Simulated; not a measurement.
# Ba2Ni2F8, r2SCAN: a self-consistent calculation at fixed positions

Program: an electronic-structure code (development build), plane waves with its own PAW datasets. The cell is strained, with displaced atoms. It was generated, and needn't be a real material.

## Input

Lengths are in Å, energies in eV and positions fractional. Keys for the starting density, mixing and convergence are left out.

```yaml
crystal:
  lattice:
    - [4.227256, -5.0e-05, -0.034281]
    - [2.113715, -7.38715, 0.042132]
    - [0.047871, 0.047508, -5.907327]
  atoms:
    - { symbol: Ba, position: [0.141121, 0.705177, 0.236835] }
    - { symbol: Ba, position: [0.845976, 0.295334, 0.727622] }
    - { symbol: Ni, position: [0.404275, 0.20329, 0.336806] }
    - { symbol: Ni, position: [0.662379, 0.814675, 0.783905] }
    - { symbol: F, position: [0.295051, 0.424341, 0.484716] }
    - { symbol: F, position: [0.714319, 0.603051, 0.964578] }
    - { symbol: F, position: [0.352993, 0.346393, 0.010325] }
    - { symbol: F, position: [0.619916, 0.693727, 0.493492] }
    - { symbol: F, position: [0.450828, 0.974191, 0.046157] }
    - { symbol: F, position: [0.446096, 0.045692, 0.596691] }
    - { symbol: F, position: [0.889981, 0.149872, 0.236539] }
    - { symbol: F, position: [0.069574, 0.865704, 0.761167] }
kpoints:
  mp_grid: { grid: [5, 3, 3], shift: [0.0, 0.5, 0.5] }
magnetization:
  spin_polarized: false
scf:
  occupations: { method: fermi_dirac }
  lower_state_search: "off"
hamiltonian:
  pseudopotentials: { kind: paw }
  xc: r2scan
basis:
  ecutwfc: 500
```

## Result

- Free energy: -30107.6226 eV per cell, -2508.9686 eV per atom (its zero depends on the PAW datasets)
- Energy extrapolated to zero smearing: -30107.4743 eV per cell
- Valence electrons: 112
- k-points at the start of the run: 23
- Spin: not polarised

Electrons near each atom are the smooth valence density's integral over a sphere (radii in Å: Ba 1.40, Ni 1.38, F 0.96). The spheres may overlap, only waves up to 11 Å⁻¹ are summed, and the values aren't ionic charges.

| Atom | Electrons |
|---|---|
| Ba 1 | 7.33 |
| Ba 2 | 7.32 |
| Ni 3 | 17.55 |
| Ni 4 | 17.77 |
| F 5 | 6.77 |
| F 6 | 6.75 |
| F 7 | 6.71 |
| F 8 | 6.74 |
| F 9 | 6.67 |
| F 10 | 6.72 |
| F 11 | 6.67 |
| F 12 | 6.71 |

Long-wave Fourier components of the smooth valence density, as its integral over the cell times exp(-iG·r), in electrons:

| h k l | d, Å | Re | Im |
|---|---|---|---|
| 0 1 0 | 7.386 | 11.2 | -0.16 |
| 0 0 1 | 5.906 | -3.52 | 3.93 |
| 0 1 -1 | 4.649 | 25.1 | 5.74 |
| 0 1 1 | 4.577 | -25.2 | 13.8 |
| 1 1 0 | 4.064 | -28.4 | 5.91 |
| 1 0 0 | 4.064 | -26.7 | 1.29 |
| 0 2 0 | 3.693 | -23.5 | 2.25 |
| 1 0 1 | 3.379 | -14.9 | 10.4 |
| 1 1 1 | 3.366 | 16.0 | -12.8 |
| 1 1 -1 | 3.331 | -11.1 | -0.14 |
| 1 0 -1 | 3.317 | 25.4 | 6.41 |
| 1 2 0 | 3.208 | 7.95 | -6.37 |
| 1 -1 0 | 3.207 | 15.1 | -3.36 |
| 0 2 -1 | 3.154 | 32.9 | 5.75 |

This state isn't known to be the ground state.
